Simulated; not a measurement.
# Cl4Au4, a composed functional: a self-consistent calculation at fixed positions

Program: an electronic-structure code (development build), plane waves with its own PAW datasets. The cell is a known structure type with other elements put in, at an estimated volume. It was generated, and needn't be a real material.

## Input

Lengths are in Å, energies in eV and positions fractional. Keys for the starting density, mixing and convergence are left out.

```yaml
crystal:
  lattice:
    - [4.139869, 0.0, 0.0]
    - [0.0, 4.139869, 0.0]
    - [0.0, 0.0, 11.704574]
  atoms:
    - { symbol: Cl, position: [0.25, 0.25, 0.157] }
    - { symbol: Cl, position: [0.25, 0.25, 0.657] }
    - { symbol: Cl, position: [0.75, 0.75, 0.343] }
    - { symbol: Cl, position: [0.75, 0.75, 0.843] }
    - { symbol: Au, position: [0.0, 0.0, 0.0] }
    - { symbol: Au, position: [0.5, 0.0, 0.5] }
    - { symbol: Au, position: [0.5, 0.5, 0.0] }
    - { symbol: Au, position: [0.0, 0.5, 0.5] }
kpoints:
  mp_grid: { grid: [3, 3, 1], shift: [0, 0, 0] }
magnetization:
  spin_polarized: false
scf:
  occupations: { method: fermi_dirac }
hamiltonian:
  pseudopotentials: { kind: paw }
  xc: { exchange: pbe, correlation: pbe, exx: { coeff: 0.443 } }
basis:
  ecutwfc: 420
```

## Result

The hybrid ran on the mesh above. Its free energy and density were then corrected to a 4×4×2 mesh, by adding the change that a PBE run showed between the two meshes.

- Free energy: -56924.1687 eV per cell, -7115.5211 eV per atom (its zero depends on the PAW datasets)
- Valence electrons: 104
- k-points at the start of the run: 3
- Spin: not polarised

Electrons near each atom are the smooth valence density's integral over a sphere (radii in Å: Cl 1.28, Au 1.40). The spheres may overlap, only waves up to 11 Å⁻¹ are summed, and the values aren't ionic charges.

| Atom | Electrons |
|---|---|
| Cl 1 | 6.29 |
| Cl 2 | 6.29 |
| Cl 3 | 6.29 |
| Cl 4 | 6.29 |
| Au 5 | 17.89 |
| Au 6 | 17.89 |
| Au 7 | 17.89 |
| Au 8 | 17.89 |

Long-wave Fourier components of the smooth valence density, as its integral over the cell times exp(-iG·r), in electrons:

| h k l | d, Å | Re | Im |
|---|---|---|---|
| 0 0 2 | 5.852 | 56.9 | 0.00 |
| 0 1 2 | 3.380 | -14.7 | 0.00 |
| 0 1 -2 | 3.380 | 14.7 | 0.00 |
| 1 0 2 | 3.380 | -14.7 | 0.00 |
| 1 0 -2 | 3.380 | 14.7 | 0.00 |
| 1 1 0 | 2.927 | -13.1 | 0.00 |
| 1 -1 0 | 2.927 | 13.1 | 0.00 |
| 0 0 4 | 2.926 | 36.7 | 0.00 |
| 1 1 1 | 2.840 | 44.6 | 0.00 |
| 1 1 -1 | 2.840 | 44.6 | 0.00 |
| 1 -1 1 | 2.840 | 44.6 | 0.00 |
| 1 -1 -1 | 2.840 | 44.6 | 0.00 |
| 1 1 2 | 2.618 | 4.33 | 0.00 |
| 1 1 -2 | 2.618 | 4.33 | 0.00 |

This state isn't known to be the ground state.
